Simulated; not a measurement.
# Si4Re2, PBE: a self-consistent calculation at fixed positions

Program: an electronic-structure code (development build), plane waves with its own PAW datasets. The cell is strained, with displaced atoms. It was generated, and needn't be a real material.

## Input

Lengths are in Å, energies in eV and positions fractional. Keys for the starting density, mixing and convergence are left out.

```yaml
crystal:
  lattice:
    - [1.616956, 1.636061, 3.975933]
    - [6.477333, -0.001203, -0.003382]
    - [1.621106, 1.619991, -3.971043]
  atoms:
    - { symbol: Si, position: [0.356289, 0.990373, 0.653724] }
    - { symbol: Si, position: [0.339755, 0.486687, 0.660206] }
    - { symbol: Si, position: [0.629896, 0.01271, 0.334295] }
    - { symbol: Si, position: [0.674981, 0.489355, 0.337519] }
    - { symbol: Re, position: [0.030094, 0.987653, 0.039392] }
    - { symbol: Re, position: [0.000188, 0.502997, 0.979825] }
kpoints:
  mp_grid: { grid: [6, 4, 6], shift: [0.5, 0.0, 0.0] }
magnetization:
  spin_polarized: false
scf:
  occupations: { method: gaussian, width: 0.1614 }
  lower_state_search: "off"
hamiltonian:
  pseudopotentials: { kind: paw }
  xc: pbe
basis:
  ecutwfc: 420
```

## Result

- Free energy: -24279.9379 eV per cell, -4046.6563 eV per atom (its zero depends on the PAW datasets)
- Energy extrapolated to zero smearing: -24279.9190 eV per cell
- Valence electrons: 46
- k-points at the start of the run: 72
- Spin: not polarised

Electrons near each atom are the smooth valence density's integral over a sphere (radii in Å: Si 1.40, Re 1.40). The spheres may overlap, only waves up to 11 Å⁻¹ are summed, and the values aren't ionic charges.

| Atom | Electrons |
|---|---|
| Si 1 | 3.78 |
| Si 2 | 3.69 |
| Si 3 | 3.83 |
| Si 4 | 3.65 |
| Re 5 | 13.86 |
| Re 6 | 13.89 |

Long-wave Fourier components of the smooth valence density, as the integral over the cell of the density times exp(-iG·r), in electrons:

| h k l | d, Å | Re | Im |
|---|---|---|---|
| 0 1 0 | 4.594 | -0.02 | 0.72 |
| 1 1 0 | 3.980 | -0.49 | -0.99 |
| 1 0 -1 | 3.974 | 18.0 | -0.64 |
| 0 1 1 | 3.972 | -0.33 | -2.85 |
| 1 0 0 | 3.018 | 14.0 | -1.63 |
| 1 -1 -1 | 3.011 | 0.61 | 0.64 |
| 0 0 1 | 3.009 | 13.9 | -1.07 |
| 0 2 1 | 3.000 | 13.9 | -0.27 |
| 1 1 -1 | 3.000 | 0.31 | 2.37 |
| 1 2 0 | 2.998 | 14.3 | -0.77 |
| 0 2 0 | 2.297 | 12.6 | 0.75 |
| 2 1 -1 | 2.297 | -0.01 | 0.62 |
| 1 2 1 | 2.296 | 12.5 | -1.00 |
| 1 -1 -2 | 2.292 | -0.04 | 2.74 |

This state isn't known to be the ground state.
